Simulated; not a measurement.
# Pd3NiB, PBE: a self-consistent calculation at fixed positions

Program: an electronic-structure code (development build), plane waves with its own PAW datasets. The cell is a known structure type with other elements put in, at an estimated volume. It was generated, and needn't be a real material.

## Input

Lengths are in Å, energies in eV and positions fractional. Keys for the starting density, mixing and convergence are left out.

```yaml
crystal:
  lattice:
    - [3.852255, 0.0, 0.0]
    - [0.0, 3.852255, 0.0]
    - [0.0, 0.0, 3.852255]
  atoms:
    - { symbol: Pd, position: [0.0, 0.5, 0.5], spin: 1, spin_axis: [0.0, 0.0, 1.0] }
    - { symbol: Pd, position: [0.5, 0.0, 0.5], spin: -1, spin_axis: [0.0, 0.0, 1.0] }
    - { symbol: Pd, position: [0.5, 0.5, 0.0], spin: 1, spin_axis: [0.0, 0.0, 1.0] }
    - { symbol: Ni, position: [0.0, 0.0, 0.0], spin: -2, spin_axis: [0.0, 0.0, 1.0] }
    - { symbol: B, position: [0.5, 0.5, 0.5] }
kpoints:
  mp_grid: { grid: [5, 5, 5], shift: [0.5, 0.5, 0.5] }
magnetization:
  noncollinear: true
  spin_orbit: false
scf:
  occupations: { method: fermi_dirac, width: 0.0271 }
hamiltonian:
  pseudopotentials: { kind: paw }
  xc: pbe
basis:
  ecutwfc: 420
```

## Result

- Free energy: -26912.2924 eV per cell, -5382.4585 eV per atom (its zero depends on the PAW datasets)
- Energy extrapolated to zero smearing: -26912.2897 eV per cell
- Valence electrons: 75
- k-points at the start of the run: 18
- Spin: spinor wavefunctions
- Total spin moment of the cell: about (0.0, 0.0, -0.4) μB

Electrons near each atom are the smooth valence density's integral over a sphere (radii in Å: Pd 1.40, Ni 1.38, B 1.15). The spheres may overlap, only waves up to 11 Å⁻¹ are summed, and the values aren't ionic charges. The spin moments are the program's own, under a smooth weight round each atom that overlaps its neighbours', so an atom can show some of a neighbour's spin and they needn't add up to the total.

| Atom | Electrons | Spin moment (x, y, z), μB |
|---|---|---|
| Pd 1 | 17.99 | 0.00, 0.00, 0.00 |
| Pd 2 | 17.99 | 0.00, 0.00, 0.00 |
| Pd 3 | 17.99 | 0.00, 0.00, 0.00 |
| Ni 4 | 17.59 | 0.00, 0.00, -0.43 |
| B 5 | 4.47 | 0.00, 0.00, 0.00 |

Long-wave Fourier components of the smooth valence density, as its integral over the cell times exp(-iG·r), in electrons:

| h k l | d, Å | Re | Im |
|---|---|---|---|
| 0 0 1 | 3.852 | -0.43 | 0.00 |
| 0 1 0 | 3.852 | -0.43 | 0.00 |
| 1 0 0 | 3.852 | -0.43 | 0.00 |
| 0 1 1 | 2.724 | 3.43 | 0.00 |
| 0 1 -1 | 2.724 | 3.43 | 0.00 |
| 1 0 1 | 2.724 | 3.43 | 0.00 |
| 1 0 -1 | 2.724 | 3.43 | 0.00 |
| 1 1 0 | 2.724 | 3.43 | 0.00 |
| 1 -1 0 | 2.724 | 3.43 | 0.00 |
| 1 1 1 | 2.224 | 36.3 | 0.00 |
| 1 1 -1 | 2.224 | 36.3 | 0.00 |
| 1 -1 1 | 2.224 | 36.3 | 0.00 |
| 1 -1 -1 | 2.224 | 36.3 | 0.00 |
| 0 0 2 | 1.926 | 31.5 | 0.00 |

This state isn't known to be the ground state.
